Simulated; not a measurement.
# Co2O2Cl2, r2SCAN +U: a self-consistent calculation at fixed positions

Program: an electronic-structure code (development build), plane waves with its own PAW datasets. The cell is a known structure type with other elements put in, then strained and with its atoms displaced. It was generated, and needn't be a real material.

## Input

Lengths are in Å, energies in eV and positions fractional. Keys for the starting density, mixing and convergence are left out.

```yaml
crystal:
  lattice:
    - [3.855467, -0.045858, -0.019208]
    - [-0.097219, 8.061331, 0.002092]
    - [-0.016903, 0.000868, 3.290261]
  atoms:
    - { symbol: Co, position: [0.99492, 0.100305, 0.504024] }
    - { symbol: Co, position: [0.49222, 0.90267, 0.005643] }
    - { symbol: O, position: [0.999691, 0.918835, 0.993902] }
    - { symbol: O, position: [0.503688, 0.087174, 0.507521] }
    - { symbol: Cl, position: [0.994356, 0.309358, 0.002915] }
    - { symbol: Cl, position: [0.492165, 0.696654, 0.499272] }
kpoints:
  mp_grid: { grid: [5, 3, 6], shift: [0.0, 0.5, 0.5] }
magnetization:
  spin_polarized: true
scf:
  occupations: { method: fermi_dirac }
hamiltonian:
  pseudopotentials: { kind: paw }
  xc: r2scan
  hubbard:
    projectors: all-electron-ortho-atomic
    sites: [{ species: Co, l: d, u_eff: 6.46 }]
basis:
  ecutwfc: 500
```

## Result

- Free energy: -13563.2834 eV per cell, -2260.5472 eV per atom (its zero depends on the PAW datasets)
- Energy extrapolated to zero smearing: -13563.2235 eV per cell
- Valence electrons: 60
- k-points at the start of the run: 45
- Spin: collinear
- Total spin moment of the cell: about 4.0 μB

Electrons near each atom are the smooth valence density's integral over a sphere (radii in Å: Co 1.39, O 0.95, Cl 1.28). The spheres may overlap, only waves up to 11 Å⁻¹ are summed, and the values aren't ionic charges. The spin moments are the program's own, from other spheres that don't overlap.

| Atom | Electrons | Spin moment, μB |
|---|---|---|
| Co 1 | 16.64 | 2.37 |
| Co 2 | 16.64 | 2.38 |
| O 3 | 5.65 | -0.35 |
| O 4 | 5.64 | -0.37 |
| Cl 5 | 6.18 | -0.20 |
| Cl 6 | 6.19 | -0.18 |

Long-wave Fourier components of the smooth valence density, as its integral over the cell times exp(-iG·r), in electrons:

| h k l | d, Å | Re | Im |
|---|---|---|---|
| 0 1 0 | 8.060 | 31.6 | -0.35 |
| 0 2 0 | 4.030 | 6.70 | -0.08 |
| 1 0 0 | 3.854 | 0.01 | -0.17 |
| 1 -1 0 | 3.510 | -1.20 | 18.2 |
| 1 1 0 | 3.445 | 0.81 | -18.1 |
| 0 0 1 | 3.290 | 0.00 | 0.18 |
| 0 1 1 | 3.046 | 0.51 | 12.5 |
| 0 1 -1 | 3.046 | -0.33 | 12.0 |
| 1 -2 0 | 2.819 | -0.82 | 11.3 |
| 1 2 0 | 2.753 | 0.84 | -11.3 |
| 0 3 0 | 2.687 | -1.84 | -0.09 |
| 0 2 1 | 2.549 | 1.50 | 31.8 |
| 0 2 -1 | 2.548 | 0.08 | 31.5 |
| 1 0 -1 | 2.515 | -9.50 | -1.40 |

This state isn't known to be the ground state.
